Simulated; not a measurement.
# Ag2ErIn, PBE: a self-consistent calculation at fixed positions

Program: an electronic-structure code (development build), plane waves with its own PAW datasets. The cell matches entry 1509792 of the Crystallography Open Database, at 1.018 times its volume per atom.

## Input

Lengths are in Å, energies in eV and positions fractional. Keys for the starting density, mixing and convergence are left out.

```yaml
crystal:
  lattice:
    - [0.0, 3.461358, 3.461358]
    - [3.461358, 0.0, 3.461358]
    - [3.461358, 3.461358, 0.0]
  atoms:
    - { symbol: Ag, position: [0.25, 0.25, 0.25] }
    - { symbol: Ag, position: [0.75, 0.75, 0.75] }
    - { symbol: Er, position: [0.0, 0.0, 0.0] }
    - { symbol: In, position: [0.5, 0.5, 0.5] }
kpoints:
  mp_grid: { grid: [5, 5, 5], shift: [0.0, 0.0, 0.0] }
magnetization:
  spin_polarized: false
scf:
  occupations: { method: fermi_dirac }
  lower_state_search: "off"
hamiltonian:
  pseudopotentials: { kind: paw }
  xc: pbe
basis:
  ecutwfc: 420
```

## Result

- Free energy: -32866.3037 eV per cell, -8216.5759 eV per atom (its zero depends on the PAW datasets)
- Energy extrapolated to zero smearing: -32865.9945 eV per cell
- Valence electrons: 73
- k-points at the start of the run: 10
- Spin: not polarised

Electrons near each atom are the smooth valence density's integral over a sphere (radii in Å: Ag 1.40, Er 1.40, In 1.40). The spheres may overlap, only waves up to 11 Å⁻¹ are summed, and the values aren't ionic charges.

| Atom | Electrons |
|---|---|
| Ag 1 | 18.13 |
| Ag 2 | 18.13 |
| Er 3 | 20.04 |
| In 4 | 11.49 |

Long-wave Fourier components of the smooth valence density, as its integral over the cell times exp(-iG·r), in electrons:

| h k l | d, Å | Re | Im |
|---|---|---|---|
| 0 0 1 | 3.997 | 7.63 | 0.00 |
| 0 1 0 | 3.997 | 7.63 | 0.00 |
| 1 0 0 | 3.997 | 7.63 | 0.00 |
| 1 1 1 | 3.997 | 7.63 | 0.00 |
| 0 1 1 | 3.461 | -3.43 | 0.00 |
| 1 0 1 | 3.461 | -3.43 | 0.00 |
| 1 1 0 | 3.461 | -3.43 | 0.00 |
| 0 1 -1 | 2.447 | 39.8 | 0.00 |
| 1 0 -1 | 2.447 | 39.8 | 0.00 |
| 1 1 2 | 2.447 | 39.8 | 0.00 |
| 1 2 1 | 2.447 | 39.8 | 0.00 |
| 1 -1 0 | 2.447 | 39.8 | 0.00 |
| 2 1 1 | 2.447 | 39.8 | 0.00 |
| 0 1 2 | 2.087 | 5.78 | 0.00 |

This state isn't known to be the ground state.
